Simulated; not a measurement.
# Dy2Br2O2, LDA with spin-orbit coupling: a self-consistent calculation at fixed positions

Program: an electronic-structure code (development build), plane waves with its own PAW datasets. The cell is a known structure type with other elements put in, at an estimated volume. It was generated, and needn't be a real material.

## Input

Lengths are in Å, energies in eV and positions fractional. Keys for the starting density, mixing and convergence are left out.

```yaml
crystal:
  lattice:
    - [3.870345, 0.0, 0.0]
    - [0.0, 3.870345, 0.0]
    - [0.0, 0.0, 8.588657]
  atoms:
    - { symbol: Dy, position: [0.75, 0.75, 0.36724], spin: 5, spin_axis: [1.0, 0.0, 0.0] }
    - { symbol: Dy, position: [0.25, 0.25, 0.63276], spin: 5, spin_axis: [1.0, 0.0, 0.0] }
    - { symbol: Br, position: [0.25, 0.25, 0.1718] }
    - { symbol: Br, position: [0.75, 0.75, 0.8282] }
    - { symbol: O, position: [0.75, 0.25, 0.5] }
    - { symbol: O, position: [0.25, 0.75, 0.5] }
kpoints:
  mp_grid: { grid: [5, 5, 2], shift: [0.5, 0.5, 0.5] }
magnetization:
  noncollinear: true
  spin_orbit: true
scf:
  occupations: { method: fermi_dirac, width: 0.0427 }
hamiltonian:
  pseudopotentials: { kind: paw_fr }
  xc: lda
basis:
  ecutwfc: 420
```

## Result

- Free energy: -27315.1261 eV per cell, -4552.5210 eV per atom (its zero depends on the PAW datasets)
- Energy extrapolated to zero smearing: -27315.0624 eV per cell
- Valence electrons: 66
- k-points at the start of the run: 9
- Spin: spinor wavefunctions
- Total spin moment of the cell: about (9.8, 0.0, 0.0) μB

Electrons near each atom are the smooth valence density's integral over a sphere (radii in Å: Dy 1.40, Br 1.40, O 0.95). The spheres may overlap, only waves up to 11 Å⁻¹ are summed, and the values aren't ionic charges. The spin moments are the program's own, under a smooth weight round each atom that overlaps its neighbours', so an atom can show some of a neighbour's spin and they needn't add up to the total.

| Atom | Electrons | Spin moment (x, y, z), μB |
|---|---|---|
| Dy 1 | 17.88 | 4.63, 0.00, 0.00 |
| Dy 2 | 17.88 | 4.63, 0.00, 0.00 |
| Br 3 | 6.05 | 0.01, 0.00, 0.00 |
| Br 4 | 6.05 | 0.01, 0.00, 0.00 |
| O 5 | 5.71 | 0.24, 0.00, 0.00 |
| O 6 | 5.71 | 0.24, 0.00, 0.00 |

Long-wave Fourier components of the smooth valence density, as its integral over the cell times exp(-iG·r), in electrons:

| h k l | d, Å | Re | Im |
|---|---|---|---|
| 0 0 1 | 8.589 | -30.6 | 0.00 |
| 0 0 2 | 4.294 | 2.69 | 0.00 |
| 0 1 1 | 3.529 | 13.9 | 0.00 |
| 0 1 -1 | 3.529 | -13.9 | 0.00 |
| 1 0 1 | 3.529 | 13.9 | 0.00 |
| 1 0 -1 | 3.529 | -13.9 | 0.00 |
| 0 1 2 | 2.875 | -28.6 | 0.00 |
| 0 1 -2 | 2.875 | 28.6 | 0.00 |
| 1 0 2 | 2.875 | -28.6 | 0.00 |
| 1 0 -2 | 2.875 | 28.6 | 0.00 |
| 0 0 3 | 2.863 | 5.65 | 0.00 |
| 1 1 0 | 2.737 | -19.5 | 0.00 |
| 1 -1 0 | 2.737 | 19.5 | 0.00 |
| 1 1 1 | 2.608 | 5.02 | 0.00 |

This state isn't known to be the ground state. An open f shell has many self-consistent states, and a run often ends in a higher one.
